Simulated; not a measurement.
# CdTlSe2, PBE: a self-consistent calculation at fixed positions

Program: an electronic-structure code (development build), plane waves with its own PAW datasets. The cell is a known structure type with other elements put in, at an estimated volume. It was generated, and needn't be a real material.

## Input

Lengths are in Å, energies in eV and positions fractional. Keys for the starting density, mixing and convergence are left out.

```yaml
crystal:
  lattice:
    - [1.879872, 3.256031, 0.0]
    - [-1.879872, 3.256031, 0.0]
    - [0.0, 0.0, 7.024377]
  atoms:
    - { symbol: Cd, position: [0.0, 0.0, 0.0] }
    - { symbol: Tl, position: [0.0, 0.0, 0.5] }
    - { symbol: Se, position: [0.3333, 0.3334, 0.245] }
    - { symbol: Se, position: [0.6667, 0.6666, 0.755] }
kpoints:
  mp_grid: { grid: [6, 6, 3], shift: [0.0, 0.0, 0.5] }
magnetization:
  spin_polarized: false
scf:
  occupations: { method: fermi_dirac, width: 0.0172 }
  lower_state_search: "off"
hamiltonian:
  pseudopotentials: { kind: paw }
  xc: pbe
basis:
  ecutwfc: 420
```

## Result

- Free energy: -30637.2323 eV per cell, -7659.3081 eV per atom (its zero depends on the PAW datasets)
- Energy extrapolated to zero smearing: -30637.2304 eV per cell
- Valence electrons: 65
- k-points at the start of the run: 34
- Spin: not polarised

Electrons near each atom are the smooth valence density's integral over a sphere (radii in Å: Cd 1.40, Tl 1.40, Se 1.40). The spheres may overlap, only waves up to 11 Å⁻¹ are summed, and the values aren't ionic charges.

| Atom | Electrons |
|---|---|
| Cd 1 | 18.72 |
| Tl 2 | 11.35 |
| Se 3 | 15.09 |
| Se 4 | 15.09 |

Long-wave Fourier components of the smooth valence density, as its integral over the cell times exp(-iG·r), in electrons:

| h k l | d, Å | Re | Im |
|---|---|---|---|
| 0 0 1 | 7.024 | 7.94 | 0.00 |
| 0 0 2 | 3.512 | -1.19 | 0.00 |
| 0 1 0 | 3.256 | 10.2 | 0.00 |
| 1 0 0 | 3.256 | 10.2 | 0.00 |
| 1 1 0 | 3.256 | 10.2 | 0.00 |
| 0 1 1 | 2.954 | -12.5 | 0.00 |
| 0 1 -1 | 2.954 | 24.8 | 0.00 |
| 1 0 1 | 2.954 | -12.5 | 0.00 |
| 1 0 -1 | 2.954 | 24.8 | 0.00 |
| 1 1 1 | 2.954 | 24.8 | 0.00 |
| 1 1 -1 | 2.954 | -12.5 | 0.00 |
| 0 1 2 | 2.388 | 24.6 | 0.00 |
| 0 1 -2 | 2.388 | 26.5 | 0.00 |
| 1 0 2 | 2.388 | 24.6 | 0.00 |

This state isn't known to be the ground state.
